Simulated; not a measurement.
# AgO3, a composed functional: a self-consistent calculation at fixed positions

Program: an electronic-structure code (development build), plane waves with its own PAW datasets. The system is an isolated atom, molecule or cluster in a periodic box.

## Input

Lengths are in Å, energies in eV and positions fractional. Keys for the starting density, mixing and convergence are left out.

```yaml
crystal:
  lattice:
    - [11.215432, 0.0, 0.0]
    - [0.0, 11.215432, 0.0]
    - [0.0, 0.0, 11.215432]
  atoms:
    - { symbol: Ag, position: [0.5, 0.5, 0.5] }
    - { symbol: O, position: [0.659599496, 0.5, 0.565566156] }
    - { symbol: O, position: [0.420200252, 0.638217218, 0.565566156] }
    - { symbol: O, position: [0.420200252, 0.361782782, 0.565566156] }
kpoints:
  mp_grid: { grid: [1, 1, 1], shift: [0.0, 0.0, 0.0] }
magnetization:
  spin_polarized: true
scf:
  occupations: { method: fermi_dirac }
hamiltonian:
  pseudopotentials: { kind: paw }
  xc: { exchange: rpw86, correlation: pbe }
basis:
  ecutwfc: 420
```

## Result

- Free energy: -9342.4710 eV per cell, -2335.6177 eV per atom (its zero depends on the PAW datasets)
- Energy extrapolated to zero smearing: -9342.4369 eV per cell
- Valence electrons: 37
- k-points at the start of the run: 1 (the crystal's symmetry wasn't imposed)
- Spin: collinear
- Total spin moment of the cell: about 1.1 μB

Electrons near each atom are the smooth valence density's integral over a sphere (radii in Å: Ag 1.40, O 0.95). The spheres may overlap, only waves up to 11 Å⁻¹ are summed, and the values aren't ionic charges. The spin moments are the program's own, from other spheres that don't overlap.

| Atom | Electrons | Spin moment, μB |
|---|---|---|
| Ag 1 | 18.33 | 0.10 |
| O 2 | 5.28 | 0.88 |
| O 3 | 5.28 | 0.88 |
| O 4 | 5.28 | -0.94 |

Long-wave Fourier components of the smooth valence density, as its integral over the cell times exp(-iG·r), in electrons:

| h k l | d, Å | Re | Im |
|---|---|---|---|
| 0 0 1 | 11.215 | -34.4 | 7.26 |
| 0 1 0 | 11.215 | -31.6 | 0.01 |
| 1 0 0 | 11.215 | -31.6 | -0.71 |
| 0 1 1 | 7.931 | 29.6 | -5.40 |
| 0 1 -1 | 7.931 | 29.6 | 5.39 |
| 1 0 1 | 7.931 | 29.8 | -4.77 |
| 1 0 -1 | 7.931 | 29.3 | 6.04 |
| 1 1 0 | 7.931 | 27.1 | -1.32 |
| 1 -1 0 | 7.931 | 27.1 | -1.30 |
| 1 1 1 | 6.475 | -25.0 | 4.99 |
| 1 1 -1 | 6.475 | -26.0 | -2.66 |
| 1 -1 1 | 6.475 | -25.0 | 5.01 |
| 1 -1 -1 | 6.475 | -26.0 | -2.69 |
| 0 0 2 | 5.608 | 27.6 | -12.2 |

This state isn't known to be the ground state.
